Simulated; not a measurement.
# BaGd2FeO5, PBE: a self-consistent calculation at fixed positions

Program: an electronic-structure code (development build), plane waves with its own PAW datasets. The cell is a known structure type with other elements put in, then strained and with its atoms displaced. It was generated, and needn't be a real material.

## Input

Lengths are in Å, energies in eV and positions fractional. Keys for the starting density, mixing and convergence are left out.

```yaml
crystal:
  lattice:
    - [-0.04649, 6.113314, -0.04517]
    - [3.830642, -0.029909, 0.011394]
    - [1.874516, 3.086487, -5.957829]
  atoms:
    - { symbol: Ba, position: [0.991847, 0.917503, 0.023304] }
    - { symbol: Gd, position: [0.684194, 0.255224, 0.578618] }
    - { symbol: Gd, position: [0.259082, 0.774469, 0.457709] }
    - { symbol: Fe, position: [0.479197, 0.543538, 0.997785] }
    - { symbol: O, position: [0.450032, 0.99169, 0.013702] }
    - { symbol: O, position: [0.106735, 0.327342, 0.29801] }
    - { symbol: O, position: [0.589772, 0.358421, 0.308334] }
    - { symbol: O, position: [0.891371, 0.679785, 0.721871] }
    - { symbol: O, position: [0.429228, 0.667945, 0.696265] }
kpoints:
  mp_grid: { grid: [4, 5, 3], shift: [0.0, 0.5, 0.0] }
magnetization:
  spin_polarized: true
scf:
  occupations: { method: gaussian, width: 0.0561 }
hamiltonian:
  pseudopotentials: { kind: paw }
  xc: pbe
basis:
  ecutwfc: 420
```

## Result

- Free energy: -31942.3303 eV per cell, -3549.1478 eV per atom (its zero depends on the PAW datasets)
- Energy extrapolated to zero smearing: -31942.3303 eV per cell
- Valence electrons: 92
- k-points at the start of the run: 31
- Spin: collinear
- Total spin moment of the cell: about -10.0 μB

Electrons near each atom are the smooth valence density's integral over a sphere (radii in Å: Ba 1.40, Gd 1.40, Fe 1.40, O 0.95). The spheres may overlap, only waves up to 11 Å⁻¹ are summed, and the values aren't ionic charges. The spin moments are the program's own, from other spheres that don't overlap.

| Atom | Electrons | Spin moment, μB |
|---|---|---|
| Ba 1 | 7.37 | -0.01 |
| Gd 2 | 15.85 | -6.70 |
| Gd 3 | 15.81 | -6.69 |
| Fe 4 | 15.90 | 2.97 |
| O 5 | 5.74 | 0.18 |
| O 6 | 5.60 | 0.07 |
| O 7 | 5.63 | 0.04 |
| O 8 | 5.63 | 0.05 |
| O 9 | 5.68 | 0.06 |

Long-wave Fourier components of the smooth valence density, as its integral over the cell times exp(-iG·r), in electrons:

| h k l | d, Å | Re | Im |
|---|---|---|---|
| 0 0 1 | 5.940 | -7.31 | 2.03 |
| 1 0 1 | 5.468 | -17.3 | -4.37 |
| 1 0 0 | 5.403 | -20.3 | -3.77 |
| 0 1 0 | 3.652 | -11.7 | 6.42 |
| 0 1 1 | 3.639 | -8.86 | 4.44 |
| 1 0 2 | 3.346 | -1.67 | -4.02 |
| 1 0 -1 | 3.301 | 2.87 | 1.60 |
| 1 -1 0 | 3.268 | -8.58 | -4.18 |
| 1 1 1 | 3.224 | -12.3 | -0.61 |
| 2 0 1 | 3.056 | 20.7 | 12.1 |
| 0 0 2 | 2.970 | 18.8 | -3.61 |
| 1 -1 1 | 2.879 | 27.4 | 4.65 |
| 1 -1 -1 | 2.848 | 24.0 | 7.63 |
| 1 1 2 | 2.837 | 27.5 | -3.62 |

This state isn't known to be the ground state.
